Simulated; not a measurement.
# As4Hf, a composed functional: a self-consistent calculation at fixed positions

Program: an electronic-structure code (development build), plane waves with its own PAW datasets. The cell is a crystal's, with a point defect. It was generated, and needn't be a real material.

## Input

Lengths are in Å, energies in eV and positions fractional. Keys for the starting density, mixing and convergence are left out.

```yaml
crystal:
  lattice:
    - [3.892096, 0.000904, -0.007373]
    - [0.000904, 3.931844, 0.02747]
    - [-0.015101, 0.056261, 8.046599]
  atoms:
    - { symbol: As, position: [0.002576, 0.474246, 0.321018] }
    - { symbol: As, position: [0.419339, 0.999391, 0.708319] }
    - { symbol: As, position: [0.949016, 0.942346, 0.999698] }
    - { symbol: As, position: [0.473471, 0.451076, 0.013504] }
    - { symbol: Hf, position: [0.970666, 0.482993, 0.72762] }
kpoints:
  mp_grid: { grid: [3, 3, 2], shift: [0, 0, 0] }
magnetization:
  spin_polarized: false
scf:
  occupations: { method: cold, width: 0.0615 }
hamiltonian:
  pseudopotentials: { kind: paw }
  xc: { exchange: pbe, correlation: pbe, exx: { coeff: 0.216 } }
basis:
  ecutwfc: 420
```

## Result

The hybrid ran on the mesh above. Its free energy and density were then corrected to a 5×5×3 mesh, by adding the change that a PBE run showed between the two meshes.

- Free energy: -35146.4783 eV per cell, -7029.2957 eV per atom (its zero depends on the PAW datasets)
- Valence electrons: 86
- k-points at the start of the run: 10
- Spin: not polarised

Electrons near each atom are the smooth valence density's integral over a sphere (radii in Å: As 1.40, Hf 1.40). The spheres may overlap, only waves up to 11 Å⁻¹ are summed, and the values aren't ionic charges.

| Atom | Electrons |
|---|---|
| As 1 | 13.50 |
| As 2 | 14.18 |
| As 3 | 13.92 |
| As 4 | 13.88 |
| Hf 5 | 23.83 |

Long-wave Fourier components of the smooth valence density, as its integral over the cell times exp(-iG·r), in electrons:

| h k l | d, Å | Re | Im |
|---|---|---|---|
| 0 0 1 | 8.046 | 14.8 | 23.7 |
| 0 0 2 | 4.023 | -13.8 | -4.26 |
| 0 1 0 | 3.932 | -19.8 | -3.36 |
| 1 0 0 | 3.892 | 20.5 | -0.50 |
| 0 1 1 | 3.552 | 4.32 | 4.22 |
| 0 1 -1 | 3.513 | 4.13 | -0.98 |
| 1 0 -1 | 3.509 | -6.60 | 2.39 |
| 1 0 1 | 3.498 | -3.68 | 2.89 |
| 0 1 2 | 2.832 | 13.5 | -2.86 |
| 1 0 -2 | 2.803 | -12.8 | -6.00 |
| 0 1 -2 | 2.792 | 13.1 | 9.14 |
| 1 0 2 | 2.792 | -16.2 | 11.4 |
| 1 1 0 | 2.767 | -17.5 | -0.36 |
| 1 -1 0 | 2.765 | -15.0 | -5.86 |

This state isn't known to be the ground state.
